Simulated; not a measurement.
# Ta5W4, r2SCAN: a self-consistent calculation at fixed positions

Program: an electronic-structure code (development build), plane waves with its own PAW datasets. The cell is a known structure type with other elements put in, at an estimated volume. It was generated, and needn't be a real material.

## Input

Lengths are in Å, energies in eV and positions fractional. Keys for the starting density, mixing and convergence are left out.

```yaml
crystal:
  lattice:
    - [0.0, 0.0, 3.308971]
    - [4.726447, -4.726447, 1.654485]
    - [4.726447, 4.726447, -1.654485]
  atoms:
    - { symbol: Ta, position: [0.0, 0.0, 0.0] }
    - { symbol: W, position: [0.284, 0.7678, 0.3358] }
    - { symbol: W, position: [0.0518, 0.6642, 0.7678] }
    - { symbol: W, position: [0.716, 0.2322, 0.6642] }
    - { symbol: W, position: [0.9482, 0.3358, 0.2322] }
    - { symbol: Ta, position: [0.3682, 0.9368, 0.6732] }
    - { symbol: Ta, position: [0.305, 0.3268, 0.9368] }
    - { symbol: Ta, position: [0.6318, 0.0632, 0.3268] }
    - { symbol: Ta, position: [0.695, 0.6732, 0.0632] }
kpoints:
  mp_grid: { grid: [6, 3, 3], shift: [0.5, 0.5, 0.5] }
magnetization:
  spin_polarized: false
scf:
  occupations: { method: gaussian, width: 0.1685 }
  lower_state_search: "off"
hamiltonian:
  pseudopotentials: { kind: paw }
  xc: r2scan
basis:
  ecutwfc: 500
```

## Result

- Free energy: -91301.6246 eV per cell, -10144.6250 eV per atom (its zero depends on the PAW datasets)
- Energy extrapolated to zero smearing: -91301.5815 eV per cell
- Valence electrons: 121
- k-points at the start of the run: 27
- Spin: not polarised

Electrons near each atom are the smooth valence density's integral over a sphere (radii in Å: Ta 1.40, W 1.40). The spheres may overlap, only waves up to 11 Å⁻¹ are summed, and the values aren't ionic charges.

| Atom | Electrons |
|---|---|
| Ta 1 | 11.85 |
| W 2 | 12.96 |
| W 3 | 12.96 |
| W 4 | 12.96 |
| W 5 | 12.96 |
| Ta 6 | 12.01 |
| Ta 7 | 12.01 |
| Ta 8 | 12.01 |
| Ta 9 | 12.01 |

Long-wave Fourier components of the smooth valence density, as its integral over the cell times exp(-iG·r), in electrons:

| h k l | d, Å | Re | Im |
|---|---|---|---|
| 0 0 1 | 6.684 | 11.7 | 0.00 |
| 0 1 0 | 6.684 | 11.7 | 0.00 |
| 0 1 -1 | 4.726 | -9.44 | 0.00 |
| 0 1 1 | 4.726 | -9.44 | 0.00 |
| 0 0 2 | 3.342 | -14.6 | 0.00 |
| 0 2 0 | 3.342 | -14.6 | 0.00 |
| 1 0 0 | 3.123 | 4.24 | 0.00 |
| 1 0 -1 | 3.123 | 4.24 | 0.00 |
| 1 1 0 | 3.123 | 4.24 | 0.00 |
| 1 1 -1 | 3.123 | 4.24 | 0.00 |
| 0 1 2 | 2.989 | -1.52 | 0.00 |
| 0 1 -2 | 2.989 | 5.03 | 0.00 |
| 0 2 1 | 2.989 | 5.03 | 0.00 |
| 0 2 -1 | 2.989 | -1.52 | 0.00 |

This state isn't known to be the ground state.
